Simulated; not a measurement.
# F6PK, a composed functional: a self-consistent calculation at fixed positions

Program: an electronic-structure code (development build), plane waves with its own PAW datasets. The cell is a known structure type with other elements put in, at an estimated volume. It was generated, and needn't be a real material.

## Input

Lengths are in Å, energies in eV and positions fractional. Keys for the starting density, mixing and convergence are left out.

```yaml
crystal:
  lattice:
    - [3.610909, 2.08476, 2.368966]
    - [-3.610909, 2.08476, 2.368966]
    - [0.0, -4.169519, 2.368966]
  atoms:
    - { symbol: F, position: [0.265, 0.265, 0.926] }
    - { symbol: F, position: [0.926, 0.265, 0.265] }
    - { symbol: F, position: [0.265, 0.926, 0.265] }
    - { symbol: F, position: [0.074, 0.735, 0.735] }
    - { symbol: F, position: [0.735, 0.735, 0.074] }
    - { symbol: F, position: [0.735, 0.074, 0.735] }
    - { symbol: P, position: [0.0, 0.0, 0.0] }
    - { symbol: K, position: [0.5, 0.5, 0.5] }
kpoints:
  mp_grid: { grid: [2, 2, 2], shift: [0, 0, 0] }
magnetization:
  spin_polarized: false
scf:
  occupations: { method: fermi_dirac }
hamiltonian:
  pseudopotentials: { kind: paw }
  xc:
    exchange: pbe
    correlation: pbe
    exx: { coeff: 0.122, omega: 0.211 }
basis:
  ecutwfc: 420
```

## Result

The hybrid ran on the mesh above. Its free energy and density were then corrected to a 4×4×4 mesh, by adding the change that a PBE run showed between the two meshes.

- Free energy: -7147.3391 eV per cell, -893.4174 eV per atom (its zero depends on the PAW datasets)
- Valence electrons: 56
- k-points at the start of the run: 4
- Spin: not polarised

Electrons near each atom are the smooth valence density's integral over a sphere (radii in Å: F 0.96, P 1.39, K 1.40). The spheres may overlap, only waves up to 11 Å⁻¹ are summed, and the values aren't ionic charges.

| Atom | Electrons |
|---|---|
| F 1 | 6.71 |
| F 2 | 6.71 |
| F 3 | 6.71 |
| F 4 | 6.71 |
| F 5 | 6.71 |
| F 6 | 6.71 |
| P 7 | 6.83 |
| K 8 | 7.83 |

Long-wave Fourier components of the smooth valence density, as its integral over the cell times exp(-iG·r), in electrons:

| h k l | d, Å | Re | Im |
|---|---|---|---|
| 0 1 0 | 4.695 | 4.98 | 0.00 |
| 1 0 0 | 4.695 | 4.98 | 0.00 |
| 0 0 1 | 4.695 | 4.98 | 0.00 |
| 0 1 -1 | 3.611 | 7.06 | 0.00 |
| 1 0 -1 | 3.611 | 7.06 | 0.00 |
| 1 -1 0 | 3.611 | 7.06 | 0.00 |
| 1 1 0 | 3.090 | 3.74 | 0.00 |
| 0 1 1 | 3.090 | 3.74 | 0.00 |
| 1 0 1 | 3.090 | 3.74 | 0.00 |
| 1 1 -1 | 2.862 | 6.79 | 0.00 |
| 1 -1 1 | 2.862 | 6.79 | 0.00 |
| 1 -1 -1 | 2.862 | 6.79 | 0.00 |
| 1 1 1 | 2.369 | -30.1 | 0.00 |
| 0 2 0 | 2.348 | -8.23 | 0.00 |

This state isn't known to be the ground state.
